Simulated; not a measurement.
# Tm4Nd2, a composed functional: a self-consistent calculation at fixed positions

Program: an electronic-structure code (development build), plane waves with its own PAW datasets. The cell is disordered. It was generated, and needn't be a real material.

## Input

Lengths are in Å, energies in eV and positions fractional. Keys for the starting density, mixing and convergence are left out.

```yaml
crystal:
  lattice:
    - [6.137976, -0.340793, -0.125708]
    - [-0.136476, 5.73465, 0.46607]
    - [-0.357989, -0.208501, 4.631545]
  atoms:
    - { symbol: Tm, position: [0.626173, 0.267464, 0.747887] }
    - { symbol: Tm, position: [0.414966, 0.016073, 0.233822] }
    - { symbol: Tm, position: [0.900484, 0.155083, 0.28454] }
    - { symbol: Tm, position: [0.757062, 0.651077, 0.292217] }
    - { symbol: Nd, position: [0.283766, 0.504821, 0.353743] }
    - { symbol: Nd, position: [0.063867, 0.771029, 0.82227] }
kpoints:
  mp_grid: { grid: [3, 3, 4], shift: [0.5, 0.5, 0.0] }
magnetization:
  spin_polarized: false
scf:
  occupations: { method: fermi_dirac }
  lower_state_search: standard
hamiltonian:
  pseudopotentials: { kind: paw }
  xc: { exchange: r2scan, correlation: pbesol }
basis:
  ecutwfc: 500
```

## Result

- Free energy: -66434.4848 eV per cell, -11072.4141 eV per atom (its zero depends on the PAW datasets)
- Energy extrapolated to zero smearing: -66433.7444 eV per cell
- Valence electrons: 120
- k-points at the start of the run: 19
- Spin: not polarised

Electrons near each atom are the smooth valence density's integral over a sphere (radii in Å: Tm 1.40, Nd 1.40). The spheres may overlap, only waves up to 11 Å⁻¹ are summed, and the values aren't ionic charges.

| Atom | Electrons |
|---|---|
| Tm 1 | 21.09 |
| Tm 2 | 21.16 |
| Tm 3 | 21.15 |
| Tm 4 | 21.17 |
| Nd 5 | 11.85 |
| Nd 6 | 11.74 |

Long-wave Fourier components of the smooth valence density, as its integral over the cell times exp(-iG·r), in electrons:

| h k l | d, Å | Re | Im |
|---|---|---|---|
| 1 0 0 | 6.103 | -6.49 | 21.3 |
| 0 1 0 | 5.734 | 7.94 | -11.2 |
| 0 0 1 | 4.627 | -9.12 | -36.1 |
| 1 -1 0 | 4.350 | -13.5 | -18.3 |
| 1 1 0 | 4.026 | 6.17 | 3.70 |
| 1 0 -1 | 3.862 | -2.20 | -0.76 |
| 0 1 1 | 3.655 | 15.9 | -8.66 |
| 0 1 -1 | 3.549 | -0.62 | 14.2 |
| 1 0 1 | 3.534 | 1.76 | -8.31 |
| 1 -1 -1 | 3.320 | -27.5 | 2.95 |
| 1 1 -1 | 3.098 | 29.5 | -25.7 |
| 2 0 0 | 3.051 | -4.76 | 12.3 |
| 1 -1 1 | 3.038 | 13.8 | -19.6 |
| 1 1 1 | 2.980 | -30.4 | 27.5 |

This state isn't known to be the ground state.
